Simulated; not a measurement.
# Cd6Lu2P6, r2SCAN: a self-consistent calculation at fixed positions

Program: an electronic-structure code (development build), plane waves with its own PAW datasets. The cell is a known structure type with other elements put in, then strained and with its atoms displaced. It was generated, and needn't be a real material.

## Input

Lengths are in Å, energies in eV and positions fractional. Keys for the starting density, mixing and convergence are left out.

```yaml
crystal:
  lattice:
    - [4.281217, -0.12309, -0.060914]
    - [-2.247207, 3.749438, -0.05441]
    - [-0.298457, -0.480145, 19.74157]
  atoms:
    - { symbol: Cd, position: [0.386727, 0.682521, 0.150487] }
    - { symbol: Cd, position: [0.627638, 0.277155, 0.616451] }
    - { symbol: Cd, position: [0.293422, 0.567951, 0.380743] }
    - { symbol: Cd, position: [0.759062, 0.353934, 0.883536] }
    - { symbol: Lu, position: [0.927396, 0.873636, 0.999665] }
    - { symbol: Lu, position: [0.008105, 0.130424, 0.502739] }
    - { symbol: P, position: [0.295092, 0.691228, 0.576972] }
    - { symbol: P, position: [0.722769, 0.334627, 0.075961] }
    - { symbol: P, position: [0.373505, 0.744187, 0.930303] }
    - { symbol: P, position: [0.711725, 0.394534, 0.420908] }
    - { symbol: Cd, position: [0.334981, 0.624761, 0.747006] }
    - { symbol: Cd, position: [0.607431, 0.325487, 0.241586] }
    - { symbol: P, position: [0.325418, 0.634387, 0.249] }
    - { symbol: P, position: [0.591375, 0.293227, 0.74082] }
kpoints:
  mp_grid: { grid: [5, 5, 1], shift: [0.0, 0.5, 0.0] }
magnetization:
  spin_polarized: false
scf:
  occupations: { method: fermi_dirac }
  lower_state_search: "off"
hamiltonian:
  pseudopotentials: { kind: paw }
  xc: r2scan
basis:
  ecutwfc: 500
```

## Result

- Free energy: -83653.1759 eV per cell, -5975.2268 eV per atom (its zero depends on the PAW datasets)
- Energy extrapolated to zero smearing: -83653.1677 eV per cell
- Valence electrons: 200
- k-points at the start of the run: 13
- Spin: not polarised

Electrons near each atom are the smooth valence density's integral over a sphere (radii in Å: Cd 1.40, Lu 1.40, P 1.39). The spheres may overlap, only waves up to 11 Å⁻¹ are summed, and the values aren't ionic charges.

| Atom | Electrons |
|---|---|
| Cd 1 | 19.16 |
| Cd 2 | 19.01 |
| Cd 3 | 18.92 |
| Cd 4 | 18.84 |
| Lu 5 | 22.96 |
| Lu 6 | 22.90 |
| P 7 | 4.83 |
| P 8 | 4.51 |
| P 9 | 4.81 |
| P 10 | 4.72 |
| Cd 11 | 18.92 |
| Cd 12 | 18.95 |
| P 13 | 5.57 |
| P 14 | 4.78 |

Long-wave Fourier components of the smooth valence density, as its integral over the cell times exp(-iG·r), in electrons:

| h k l | d, Å | Re | Im |
|---|---|---|---|
| 0 0 1 | 19.718 | -2.32 | -2.80 |
| 0 0 2 | 9.859 | 10.6 | -3.29 |
| 0 0 3 | 6.573 | -6.27 | 10.8 |
| 0 0 4 | 4.930 | 15.0 | 17.0 |
| 0 0 5 | 3.944 | 15.6 | 11.8 |
| 1 -1 0 | 3.794 | -12.5 | 15.0 |
| 1 -1 -1 | 3.728 | -7.47 | -9.47 |
| 1 -1 1 | 3.724 | 7.79 | -29.2 |
| 0 1 0 | 3.680 | -30.0 | -9.22 |
| 0 1 -1 | 3.650 | -6.69 | 26.8 |
| 1 0 0 | 3.605 | -15.3 | 5.20 |
| 0 1 1 | 3.586 | 12.8 | 36.7 |
| 1 0 -1 | 3.579 | 13.6 | 10.0 |
| 1 -1 -2 | 3.544 | 39.2 | 1.78 |

This state isn't known to be the ground state.
